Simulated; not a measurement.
# O8Mo2Hg2, a composed functional: a self-consistent calculation at fixed positions

Program: an electronic-structure code (development build), plane waves with its own PAW datasets. The cell is a slab in vacuum. It was generated, and needn't be a real material.

## Input

Lengths are in Å, energies in eV and positions fractional. Keys for the starting density, mixing and convergence are left out.

```yaml
crystal:
  lattice:
    - [6.657499, 0.0, 0.0]
    - [1.903915, -6.672973, 0.0]
    - [0.0, 0.0, 20.02558742]
  atoms:
    - { symbol: O, position: [0.218352, 0.947436, 0.50081604] }
    - { symbol: O, position: [0.145267, 0.616987, 0.56992941] }
    - { symbol: O, position: [0.083567, 0.718314, 0.43668826] }
    - { symbol: O, position: [0.51808, 0.643893, 0.56040417] }
    - { symbol: O, position: [0.888895, 0.321597, 0.4686147] }
    - { symbol: O, position: [0.735197, 0.981132, 0.51381249] }
    - { symbol: O, position: [0.391924, 0.379572, 0.47087761] }
    - { symbol: O, position: [0.530701, 0.681565, 0.42445696] }
    - { symbol: Mo, position: [0.933689, 0.058482, 0.45207364] }
    - { symbol: Mo, position: [0.321729, 0.63691, 0.48124416] }
    - { symbol: Hg, position: [0.353493, 0.124218, 0.5715885] }
    - { symbol: Hg, position: [0.848846, 0.61252, 0.57554304] }
kpoints:
  mp_grid: { grid: [3, 3, 1], shift: [0.0, 0.5, 0.0] }
magnetization:
  spin_polarized: false
scf:
  occupations: { method: fermi_dirac }
  lower_state_search: "off"
hamiltonian:
  pseudopotentials: { kind: paw }
  xc: { exchange: { rpbe: 0.7, slater: 0.3 }, correlation: pbe }
efield:
  axis: 3
  dipole_correction: true
  amplitude: -0.073
basis:
  ecutwfc: 420
```

## Result

- Free energy: -41730.7110 eV per cell, -3477.5593 eV per atom (its zero depends on the PAW datasets)
- Energy extrapolated to zero smearing: -41730.5731 eV per cell
- Valence electrons: 116
- k-points at the start of the run: 5
- Spin: not polarised

Electrons near each atom are the smooth valence density's integral over a sphere (radii in Å: O 0.95, Mo 1.40, Hg 1.40). The spheres may overlap, only waves up to 11 Å⁻¹ are summed, and the values aren't ionic charges.

| Atom | Electrons |
|---|---|
| O 1 | 5.55 |
| O 2 | 5.52 |
| O 3 | 5.69 |
| O 4 | 5.48 |
| O 5 | 5.53 |
| O 6 | 5.41 |
| O 7 | 5.67 |
| O 8 | 5.47 |
| Mo 9 | 12.76 |
| Mo 10 | 13.96 |
| Hg 11 | 18.32 |
| Hg 12 | 18.57 |

Long-wave Fourier components of the smooth valence density, as its integral over the cell times exp(-iG·r), in electrons:

| h k l | d, Å | Re | Im |
|---|---|---|---|
| 0 0 1 | 20.026 | -108 | 9.93 |
| 0 0 2 | 10.013 | 84.4 | -16.3 |
| 0 0 3 | 6.675 | -52.8 | 16.9 |
| 0 1 0 | 6.673 | -4.80 | 16.7 |
| 1 0 0 | 6.402 | 2.63 | -11.1 |
| 0 1 1 | 6.331 | 3.28 | -17.7 |
| 0 1 -1 | 6.331 | 4.31 | -12.3 |
| 1 0 1 | 6.098 | -2.01 | 8.42 |
| 1 0 -1 | 6.098 | -2.81 | 13.2 |
| 0 1 2 | 5.553 | 0.01 | 15.0 |
| 0 1 -2 | 5.553 | -2.20 | 5.93 |
| 1 1 0 | 5.422 | -1.39 | -1.56 |
| 1 0 2 | 5.394 | 1.18 | -5.18 |
| 1 0 -2 | 5.394 | 2.43 | -14.7 |

This state isn't known to be the ground state.
